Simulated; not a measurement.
# Ge3Zn3Au3, r2SCAN: a self-consistent calculation at fixed positions

Program: an electronic-structure code (development build), plane waves with its own PAW datasets. The cell is a known structure type with other elements put in, at an estimated volume. It was generated, and needn't be a real material.

## Input

Lengths are in Å, energies in eV and positions fractional. Keys for the starting density, mixing and convergence are left out.

```yaml
crystal:
  lattice:
    - [2.266407, 3.925529, 0.0]
    - [-2.266407, 3.925529, 0.0]
    - [0.0, 0.0, 9.924294]
  atoms:
    - { symbol: Ge, position: [0.0, 0.0, 0.0] }
    - { symbol: Zn, position: [0.0, 0.0, 0.29483] }
    - { symbol: Zn, position: [0.0, 0.0, 0.70517] }
    - { symbol: Au, position: [0.3333, 0.3334, 0.5] }
    - { symbol: Zn, position: [0.6667, 0.6666, 0.0] }
    - { symbol: Au, position: [0.3333, 0.3334, 0.16] }
    - { symbol: Au, position: [0.3334, 0.3333, 0.84] }
    - { symbol: Ge, position: [0.6667, 0.6666, 0.36328] }
    - { symbol: Ge, position: [0.6666, 0.6667, 0.63672] }
kpoints:
  mp_grid: { grid: [5, 5, 2], shift: [0.0, 0.0, 0.5] }
magnetization:
  spin_polarized: false
scf:
  occupations: { method: fermi_dirac }
  lower_state_search: "off"
hamiltonian:
  pseudopotentials: { kind: paw }
  xc: r2scan
basis:
  ecutwfc: 500
```

## Result

- Free energy: -62373.5442 eV per cell, -6930.3938 eV per atom (its zero depends on the PAW datasets)
- Energy extrapolated to zero smearing: -62373.4965 eV per cell
- Valence electrons: 135
- k-points at the start of the run: 25
- Spin: not polarised

Electrons near each atom are the smooth valence density's integral over a sphere (radii in Å: Ge 1.40, Zn 1.40, Au 1.40). The spheres may overlap, only waves up to 11 Å⁻¹ are summed, and the values aren't ionic charges.

| Atom | Electrons |
|---|---|
| Ge 1 | 12.77 |
| Zn 2 | 11.08 |
| Zn 3 | 11.08 |
| Au 4 | 17.72 |
| Zn 5 | 11.09 |
| Au 6 | 17.76 |
| Au 7 | 17.76 |
| Ge 8 | 12.76 |
| Ge 9 | 12.76 |

Long-wave Fourier components of the smooth valence density, as its integral over the cell times exp(-iG·r), in electrons:

| h k l | d, Å | Re | Im |
|---|---|---|---|
| 0 0 1 | 9.924 | 2.30 | 0.00 |
| 0 0 2 | 4.962 | 3.61 | 0.00 |
| 0 1 0 | 3.925 | -7.02 | -9.62 |
| 1 0 0 | 3.925 | -7.00 | -9.62 |
| 1 1 0 | 3.925 | -6.99 | 9.62 |
| 0 1 1 | 3.650 | 7.37 | -4.88 |
| 0 1 -1 | 3.650 | 7.36 | -4.90 |
| 1 0 1 | 3.650 | 7.36 | -4.89 |
| 1 0 -1 | 3.650 | 7.36 | -4.87 |
| 1 1 1 | 3.650 | 7.36 | 4.89 |
| 1 1 -1 | 3.650 | 7.36 | 4.89 |
| 0 0 3 | 3.308 | 11.5 | 0.00 |
| 0 1 2 | 3.079 | -8.34 | 3.33 |
| 0 1 -2 | 3.079 | -8.35 | 3.33 |

This state isn't known to be the ground state.
